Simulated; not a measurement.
# P8V2, PBE: a self-consistent calculation at fixed positions

Program: an electronic-structure code (development build), plane waves with its own PAW datasets. The cell is a slab in vacuum. It was generated, and needn't be a real material.

## Input

Lengths are in Å, energies in eV and positions fractional. Keys for the starting density, mixing and convergence are left out.

```yaml
crystal:
  lattice:
    - [6.13291, 0.0, 0.0]
    - [-0.352314, -12.461228, 0.0]
    - [0.0, 0.0, 18.54479214]
  atoms:
    - { symbol: P, position: [0.332432, 0.764839, 0.4584569] }
    - { symbol: P, position: [0.082009, 0.541515, 0.48189251] }
    - { symbol: P, position: [0.275133, 0.890663, 0.5416503] }
    - { symbol: P, position: [0.4919, 0.118986, 0.5023233] }
    - { symbol: V, position: [0.494467, 0.623892, 0.49113661] }
    - { symbol: V, position: [0.126254, 0.04883, 0.49931708] }
    - { symbol: P, position: [0.053774, 0.23874, 0.45834971] }
    - { symbol: P, position: [0.777436, 0.00542, 0.48334272] }
    - { symbol: P, position: [0.589194, 0.420484, 0.51562202] }
    - { symbol: P, position: [0.811091, 0.66157, 0.48782887] }
kpoints:
  mp_grid: { grid: [3, 2, 1], shift: [0.0, 0.0, 0.0] }
magnetization:
  spin_polarized: false
scf:
  occupations: { method: fermi_dirac }
  lower_state_search: "off"
hamiltonian:
  pseudopotentials: { kind: paw }
  xc: pbe
efield:
  axis: 3
  dipole_correction: true
  amplitude: -0.204
basis:
  ecutwfc: 420
```

## Result

- Free energy: -11857.1475 eV per cell, -1185.7147 eV per atom (its zero depends on the PAW datasets)
- Energy extrapolated to zero smearing: -11856.9266 eV per cell
- Valence electrons: 66
- k-points at the start of the run: 4
- Spin: not polarised

Electrons near each atom are the smooth valence density's integral over a sphere (radii in Å: P 1.39, V 1.40). The spheres may overlap, only waves up to 11 Å⁻¹ are summed, and the values aren't ionic charges.

| Atom | Electrons |
|---|---|
| P 1 | 4.51 |
| P 2 | 4.08 |
| P 3 | 4.33 |
| P 4 | 4.20 |
| V 5 | 12.55 |
| V 6 | 12.22 |
| P 7 | 3.85 |
| P 8 | 4.34 |
| P 9 | 3.82 |
| P 10 | 4.75 |

Long-wave Fourier components of the smooth valence density, as its integral over the cell times exp(-iG·r), in electrons:

| h k l | d, Å | Re | Im |
|---|---|---|---|
| 0 0 1 | 18.545 | -63.9 | -2.84 |
| 0 1 0 | 12.461 | 4.39 | 7.54 |
| 0 1 1 | 10.343 | -3.84 | -6.28 |
| 0 1 -1 | 10.343 | -4.59 | -8.33 |
| 0 0 2 | 9.272 | 58.0 | 5.20 |
| 0 1 2 | 7.439 | 2.97 | 4.76 |
| 0 1 -2 | 7.439 | 4.54 | 8.51 |
| 0 2 0 | 6.231 | 10.5 | -20.2 |
| 0 0 3 | 6.182 | -49.7 | -6.76 |
| 1 0 0 | 6.130 | -3.93 | -9.47 |
| 0 2 1 | 5.906 | -12.9 | 21.7 |
| 0 2 -1 | 5.906 | -8.14 | 18.4 |
| 1 0 1 | 5.821 | 3.90 | 8.17 |
| 1 0 -1 | 5.821 | 3.93 | 10.0 |

This state isn't known to be the ground state.
